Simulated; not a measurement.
# Ba2Ti2O6, r2SCAN +U: a self-consistent calculation at fixed positions

Program: an electronic-structure code (development build), plane waves with its own PAW datasets. The cell matches entry 2100862 of the Crystallography Open Database, at 0.985 times its volume per atom.

## Input

Lengths are in Å, energies in eV and positions fractional. Keys for the starting density, mixing and convergence are left out.

```yaml
crystal:
  lattice:
    - [3.9854169, 0.0, 0.0]
    - [0.0, 3.9854169, 0.0]
    - [0.0, 0.0, 7.9708338]
  atoms:
    - { symbol: Ba, position: [0.5, 0.5, 0.25] }
    - { symbol: Ba, position: [0.5, 0.5, 0.75] }
    - { symbol: Ti, position: [0.0, 0.0, 0.0] }
    - { symbol: Ti, position: [0.0, 0.0, 0.5] }
    - { symbol: O, position: [0.5, 0.0, 0.0] }
    - { symbol: O, position: [0.5, 0.0, 0.5] }
    - { symbol: O, position: [0.0, 0.5, 0.0] }
    - { symbol: O, position: [0.0, 0.5, 0.5] }
    - { symbol: O, position: [0.0, 0.0, 0.25] }
    - { symbol: O, position: [0.0, 0.0, 0.75] }
kpoints:
  mp_grid: { grid: [5, 5, 3], shift: [0.5, 0.5, 0.0] }
magnetization:
  spin_polarized: false
scf:
  occupations: { method: fermi_dirac }
hamiltonian:
  pseudopotentials: { kind: paw }
  xc: r2scan
  hubbard:
    projectors: all-electron-ortho-atomic
    sites: [{ species: Ti, l: d, u_eff: 3.48 }]
basis:
  ecutwfc: 500
```

## Result

- Free energy: -20361.7070 eV per cell, -2036.1707 eV per atom (its zero depends on the PAW datasets)
- Energy extrapolated to zero smearing: -20361.7070 eV per cell
- Valence electrons: 80
- k-points at the start of the run: 12
- Spin: not polarised

Electrons near each atom are the smooth valence density's integral over a sphere (radii in Å: Ba 1.40, Ti 1.40, O 0.95). The spheres may overlap, only waves up to 11 Å⁻¹ are summed, and the values aren't ionic charges.

| Atom | Electrons |
|---|---|
| Ba 1 | 7.45 |
| Ba 2 | 7.45 |
| Ti 3 | 11.61 |
| Ti 4 | 11.61 |
| O 5 | 5.77 |
| O 6 | 5.77 |
| O 7 | 5.77 |
| O 8 | 5.77 |
| O 9 | 5.77 |
| O 10 | 5.77 |

Eigenvalues of the Hubbard occupation matrices (for one spin):

- Ti 3 3d: 0.17 0.17 0.17 0.28 0.28
- Ti 4 3d: 0.17 0.17 0.17 0.28 0.28

Long-wave Fourier components of the smooth valence density, as its integral over the cell times exp(-iG·r), in electrons:

| h k l | d, Å | Re | Im |
|---|---|---|---|
| 0 0 2 | 3.985 | 16.9 | 0.00 |
| 0 1 0 | 3.985 | 16.9 | 0.00 |
| 1 0 0 | 3.985 | 16.9 | 0.00 |
| 0 1 2 | 2.818 | 10.7 | 0.00 |
| 0 1 -2 | 2.818 | 10.7 | 0.00 |
| 1 0 2 | 2.818 | 10.7 | 0.00 |
| 1 0 -2 | 2.818 | 10.7 | 0.00 |
| 1 1 0 | 2.818 | 10.7 | 0.00 |
| 1 -1 0 | 2.818 | 10.7 | 0.00 |
| 1 1 2 | 2.301 | -14.3 | 0.00 |
| 1 1 -2 | 2.301 | -14.3 | 0.00 |
| 1 -1 2 | 2.301 | -14.3 | 0.00 |
| 1 -1 -2 | 2.301 | -14.3 | 0.00 |
| 0 0 4 | 1.993 | 29.5 | 0.00 |

This state isn't known to be the ground state.
